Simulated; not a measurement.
# S4TiZr, r2SCAN: a self-consistent calculation at fixed positions

Program: an electronic-structure code (development build), plane waves with its own PAW datasets. The cell is a known structure type with other elements put in, then strained and with its atoms displaced. It was generated, and needn't be a real material.

## Input

Lengths are in Å, energies in eV and positions fractional. Keys for the starting density, mixing and convergence are left out.

```yaml
crystal:
  lattice:
    - [5.691186, 0.130495, -0.046746]
    - [0.07849, 3.441335, -0.058472]
    - [-0.047512, -0.098808, 5.740234]
  atoms:
    - { symbol: S, position: [0.28711, 0.957113, 0.333456] }
    - { symbol: S, position: [0.767031, 0.010788, 0.730454] }
    - { symbol: Ti, position: [0.99727, 0.011353, 0.054942] }
    - { symbol: S, position: [0.268831, 0.48779, 0.866405] }
    - { symbol: S, position: [0.76178, 0.522975, 0.128517] }
    - { symbol: Zr, position: [0.984099, 0.511904, 0.482455] }
kpoints:
  mp_grid: { grid: [3, 5, 3], shift: [0.0, 0.0, 0.0] }
magnetization:
  spin_polarized: false
scf:
  occupations: { method: gaussian, width: 0.0401 }
  lower_state_search: "off"
hamiltonian:
  pseudopotentials: { kind: paw }
  xc: r2scan
basis:
  ecutwfc: 500
```

## Result

- Free energy: -10329.8684 eV per cell, -1721.6447 eV per atom (its zero depends on the PAW datasets)
- Energy extrapolated to zero smearing: -10329.8678 eV per cell
- Valence electrons: 48
- k-points at the start of the run: 23
- Spin: not polarised

Electrons near each atom are the smooth valence density's integral over a sphere (radii in Å: S 1.32, Ti 1.40, Zr 1.40). The spheres may overlap, only waves up to 11 Å⁻¹ are summed, and the values aren't ionic charges.

| Atom | Electrons |
|---|---|
| S 1 | 5.44 |
| S 2 | 5.51 |
| Ti 3 | 11.57 |
| S 4 | 5.29 |
| S 5 | 5.69 |
| Zr 6 | 10.15 |

Long-wave Fourier components of the smooth valence density, as its integral over the cell times exp(-iG·r), in electrons:

| h k l | d, Å | Re | Im |
|---|---|---|---|
| 0 0 1 | 5.737 | 3.65 | -3.67 |
| 1 0 0 | 5.686 | 18.7 | 1.11 |
| 1 0 -1 | 4.070 | 2.20 | 4.08 |
| 1 0 1 | 4.008 | -0.32 | -2.41 |
| 0 1 0 | 3.437 | 1.16 | 0.81 |
| 1 1 0 | 3.002 | 1.46 | -0.49 |
| 0 1 -1 | 2.993 | 6.38 | 0.26 |
| 0 1 1 | 2.906 | 8.34 | -2.50 |
| 1 -1 0 | 2.884 | 1.05 | -0.17 |
| 0 0 2 | 2.869 | 6.74 | -1.79 |
| 2 0 0 | 2.843 | 3.19 | 3.90 |
| 1 1 -1 | 2.702 | 18.2 | 1.50 |
| 1 1 1 | 2.620 | 3.78 | -0.42 |
| 1 -1 1 | 2.598 | 5.17 | 1.44 |

This state isn't known to be the ground state.
